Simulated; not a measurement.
# O8Sn2B4Pr2, PBE: a self-consistent calculation at fixed positions

Program: an electronic-structure code (development build), plane waves with its own PAW datasets. The cell is a known structure type with other elements put in, then strained and with its atoms displaced. It was generated, and needn't be a real material.

## Input

Lengths are in Å, energies in eV and positions fractional. Keys for the starting density, mixing and convergence are left out.

```yaml
crystal:
  lattice:
    - [4.315471, -0.032025, -0.026241]
    - [2.033038, 6.406867, -0.014296]
    - [0.061433, 1.122226, 7.990407]
  atoms:
    - { symbol: O, position: [0.532455, 0.610209, 0.206171] }
    - { symbol: O, position: [0.502359, 0.368952, 0.82167] }
    - { symbol: Sn, position: [0.862082, 0.803029, 0.452387] }
    - { symbol: Sn, position: [0.126076, 0.196395, 0.552857] }
    - { symbol: B, position: [0.813588, 0.633536, 0.150417] }
    - { symbol: B, position: [0.179364, 0.377555, 0.843511] }
    - { symbol: O, position: [0.121902, 0.463306, 0.172808] }
    - { symbol: O, position: [0.906006, 0.510692, 0.823842] }
    - { symbol: O, position: [0.668768, 0.243155, 0.207283] }
    - { symbol: O, position: [0.346847, 0.76302, 0.778752] }
    - { symbol: O, position: [0.809165, 0.8449, 0.070555] }
    - { symbol: O, position: [0.159413, 0.140427, 0.907942] }
    - { symbol: B, position: [0.410958, 0.40071, 0.201264] }
    - { symbol: B, position: [0.57947, 0.563741, 0.798327] }
    - { symbol: Pr, position: [0.252324, 0.02839, 0.203617] }
    - { symbol: Pr, position: [0.794922, 0.960881, 0.767926] }
kpoints:
  mp_grid: { grid: [5, 3, 3], shift: [0.5, 0.0, 0.5] }
magnetization:
  spin_polarized: false
scf:
  occupations: { method: fermi_dirac }
  lower_state_search: "off"
hamiltonian:
  pseudopotentials: { kind: paw }
  xc: pbe
basis:
  ecutwfc: 420
```

## Result

- Free energy: -31088.4634 eV per cell, -1943.0290 eV per atom (its zero depends on the PAW datasets)
- Energy extrapolated to zero smearing: -31088.0590 eV per cell
- Valence electrons: 114
- k-points at the start of the run: 23
- Spin: not polarised

Electrons near each atom are the smooth valence density's integral over a sphere (radii in Å: O 0.95, Sn 1.40, B 1.15, Pr 1.40). The spheres may overlap, only waves up to 11 Å⁻¹ are summed, and the values aren't ionic charges.

| Atom | Electrons |
|---|---|
| O 1 | 5.93 |
| O 2 | 5.98 |
| Sn 3 | 12.29 |
| Sn 4 | 12.28 |
| B 5 | 4.75 |
| B 6 | 5.12 |
| O 7 | 6.14 |
| O 8 | 6.18 |
| O 9 | 5.91 |
| O 10 | 5.80 |
| O 11 | 5.75 |
| O 12 | 5.67 |
| B 13 | 5.86 |
| B 14 | 5.03 |
| Pr 15 | 10.39 |
| Pr 16 | 10.48 |

Long-wave Fourier components of the smooth valence density, as its integral over the cell times exp(-iG·r), in electrons:

| h k l | d, Å | Re | Im |
|---|---|---|---|
| 0 0 1 | 7.991 | 6.57 | 1.31 |
| 0 1 0 | 6.360 | 9.35 | -0.77 |
| 0 1 1 | 5.351 | -5.64 | -0.11 |
| 0 1 -1 | 4.670 | -10.1 | -2.84 |
| 1 0 0 | 4.120 | 11.2 | 1.35 |
| 1 1 0 | 4.052 | -10.4 | -1.38 |
| 0 0 2 | 3.995 | -19.0 | -2.09 |
| 1 0 -1 | 3.724 | -8.78 | -4.38 |
| 1 1 1 | 3.687 | 3.97 | 1.52 |
| 0 1 2 | 3.617 | 4.32 | -1.76 |
| 1 0 1 | 3.602 | -9.63 | 2.76 |
| 1 1 -1 | 3.546 | 2.62 | -2.44 |
| 0 1 -2 | 3.190 | 13.1 | 2.78 |
| 0 2 0 | 3.180 | -3.90 | 2.66 |

This state isn't known to be the ground state.
